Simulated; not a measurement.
# Sm5Ge7Li, a composed functional: a self-consistent calculation at fixed positions

Program: an electronic-structure code (development build), plane waves with its own PAW datasets. The system is an isolated atom, molecule or cluster in a periodic box.

## Input

Lengths are in Å, energies in eV and positions fractional. Keys for the starting density, mixing and convergence are left out.

```yaml
crystal:
  lattice:
    - [14.392917, 0.0, 0.0]
    - [0.0, 13.508049, 0.0]
    - [0.0, 0.0, 14.04597]
  atoms:
    - { symbol: Sm, position: [0.45003289, 0.502303745, 0.49962421] }
    - { symbol: Ge, position: [0.397661772, 0.497242115, 0.290522489] }
    - { symbol: Ge, position: [0.279504452, 0.380945426, 0.505677862] }
    - { symbol: Ge, position: [0.379403604, 0.584646745, 0.689134585] }
    - { symbol: Ge, position: [0.510840973, 0.702186125, 0.469981641] }
    - { symbol: Sm, position: [0.567692202, 0.608438652, 0.286408441] }
    - { symbol: Sm, position: [0.31707042, 0.383087466, 0.713591559] }
    - { symbol: Ge, position: [0.562139642, 0.30111511, 0.477284236] }
    - { symbol: Ge, position: [0.527819756, 0.3430698, 0.634130073] }
    - { symbol: Sm, position: [0.292418174, 0.297813875, 0.300678291] }
    - { symbol: Ge, position: [0.641467847, 0.452047345, 0.427245091] }
    - { symbol: Sm, position: [0.720495548, 0.390552915, 0.615657868] }
    - { symbol: Li, position: [0.524092404, 0.369518627, 0.312071887] }
kpoints:
  mp_grid: { grid: [1, 1, 1], shift: [0.0, 0.0, 0.0] }
magnetization:
  spin_polarized: false
scf:
  occupations: { method: gaussian, width: 0.1284 }
hamiltonian:
  pseudopotentials: { kind: paw }
  xc: { exchange: r2scan, correlation: pbe }
basis:
  ecutwfc: 500
```

## Result

- Free energy: -71569.8586 eV per cell, -5505.3737 eV per atom (its zero depends on the PAW datasets)
- Energy extrapolated to zero smearing: -71569.7370 eV per cell
- Valence electrons: 181
- k-points at the start of the run: 1
- Spin: not polarised

Electrons near each atom are the smooth valence density's integral over a sphere (radii in Å: Sm 1.40, Ge 1.40, Li 1.40). The spheres may overlap, only waves up to 11 Å⁻¹ are summed, and the values aren't ionic charges.

| Atom | Electrons |
|---|---|
| Sm 1 | 13.71 |
| Ge 2 | 12.80 |
| Ge 3 | 12.71 |
| Ge 4 | 12.56 |
| Ge 5 | 12.59 |
| Sm 6 | 13.74 |
| Sm 7 | 13.71 |
| Ge 8 | 12.99 |
| Ge 9 | 12.93 |
| Sm 10 | 13.70 |
| Ge 11 | 12.95 |
| Sm 12 | 13.75 |
| Li 13 | 2.76 |

Long-wave Fourier components of the smooth valence density, as its integral over the cell times exp(-iG·r), in electrons:

| h k l | d, Å | Re | Im |
|---|---|---|---|
| 1 0 0 | 14.393 | -118 | -23.9 |
| 0 0 1 | 14.046 | -111 | -7.51 |
| 0 1 0 | 13.508 | -122 | -44.4 |
| 1 0 1 | 10.052 | 75.7 | 12.5 |
| 1 0 -1 | 10.052 | 72.8 | -9.17 |
| 1 1 0 | 9.850 | 67.2 | 28.2 |
| 1 -1 0 | 9.850 | 90.7 | 3.11 |
| 0 1 1 | 9.736 | 83.4 | 32.6 |
| 0 1 -1 | 9.736 | 62.5 | 27.2 |
| 1 1 1 | 8.064 | -64.3 | -4.40 |
| 1 1 -1 | 8.064 | -29.7 | -19.7 |
| 1 -1 1 | 8.064 | -42.1 | -16.9 |
| 1 -1 -1 | 8.064 | -50.6 | 34.3 |
| 2 0 0 | 7.197 | 13.2 | 11.4 |

This state isn't known to be the ground state.
